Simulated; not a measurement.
# RhMn3N, PBE with spin-orbit coupling: a self-consistent calculation at fixed positions

Program: an electronic-structure code (development build), plane waves with its own PAW datasets. The cell matches entry 1009048 of the Crystallography Open Database, at 0.972 times its volume per atom.

## Input

Lengths are in Å, energies in eV and positions fractional. Keys for the starting density, mixing and convergence are left out.

```yaml
crystal:
  lattice:
    - [3.901103, 0.0, 0.0]
    - [0.0, 3.901103, 0.0]
    - [0.0, 0.0, 3.901103]
  atoms:
    - { symbol: Rh, position: [0.0, 0.0, 0.0], spin: 1, spin_axis: [1.0, 0.0, 0.0] }
    - { symbol: Mn, position: [0.0, 0.5, 0.5], spin: 4.5, spin_axis: [-0.5, 0.86602, 0.0] }
    - { symbol: Mn, position: [0.5, 0.0, 0.5], spin: 4.5, spin_axis: [-0.49999, -0.86603, 0.0] }
    - { symbol: Mn, position: [0.5, 0.5, 0.0], spin: 4.5, spin_axis: [1.0, 1.0e-05, 0.0] }
    - { symbol: "N", position: [0.5, 0.5, 0.5] }
kpoints:
  mp_grid: { grid: [5, 5, 5], shift: [0.0, 0.0, 0.0] }
magnetization:
  noncollinear: true
  spin_orbit: true
scf:
  occupations: { method: fermi_dirac }
hamiltonian:
  pseudopotentials: { kind: paw_fr }
  xc: pbe
basis:
  ecutwfc: 420
```

## Result

- Free energy: -18487.2113 eV per cell, -3697.4423 eV per atom (its zero depends on the PAW datasets)
- Energy extrapolated to zero smearing: -18487.1566 eV per cell
- Valence electrons: 67
- k-points at the start of the run: 39
- Spin: spinor wavefunctions
- Total spin moment of the cell: about (0.0, 0.0, 0.0) μB

Electrons near each atom are the smooth valence density's integral over a sphere (radii in Å: Rh 1.40, Mn 1.40, N 1.02). The spheres may overlap, only waves up to 11 Å⁻¹ are summed, and the values aren't ionic charges. The spin moments are the program's own, under a smooth weight round each atom that overlaps its neighbours', so an atom can show some of a neighbour's spin and they needn't add up to the total.

| Atom | Electrons | Spin moment (x, y, z), μB |
|---|---|---|
| Rh 1 | 16.26 | 0.00, 0.00, 0.00 |
| Mn 2 | 14.93 | -2.59, 0.67, 0.00 |
| Mn 3 | 14.93 | 0.72, -2.57, 0.00 |
| Mn 4 | 14.93 | 1.87, 1.91, 0.00 |
| N 5 | 5.21 | 0.00, 0.00, 0.00 |

Long-wave Fourier components of the smooth valence density, as its integral over the cell times exp(-iG·r), in electrons:

| h k l | d, Å | Re | Im |
|---|---|---|---|
| 0 0 1 | 3.901 | -2.94 | 0.00 |
| 0 1 0 | 3.901 | -2.94 | 0.00 |
| 1 0 0 | 3.901 | -2.94 | 0.00 |
| 0 1 1 | 2.759 | 3.20 | 0.00 |
| 0 1 -1 | 2.759 | 3.20 | 0.00 |
| 1 0 1 | 2.759 | 3.20 | 0.00 |
| 1 0 -1 | 2.759 | 3.20 | 0.00 |
| 1 1 0 | 2.759 | 3.20 | 0.00 |
| 1 -1 0 | 2.759 | 3.20 | 0.00 |
| 1 1 1 | 2.252 | 30.4 | 0.00 |
| 1 1 -1 | 2.252 | 30.4 | 0.00 |
| 1 -1 1 | 2.252 | 30.4 | 0.00 |
| 1 -1 -1 | 2.252 | 30.4 | 0.00 |
| 0 0 2 | 1.951 | 30.2 | 0.00 |

This state isn't known to be the ground state.
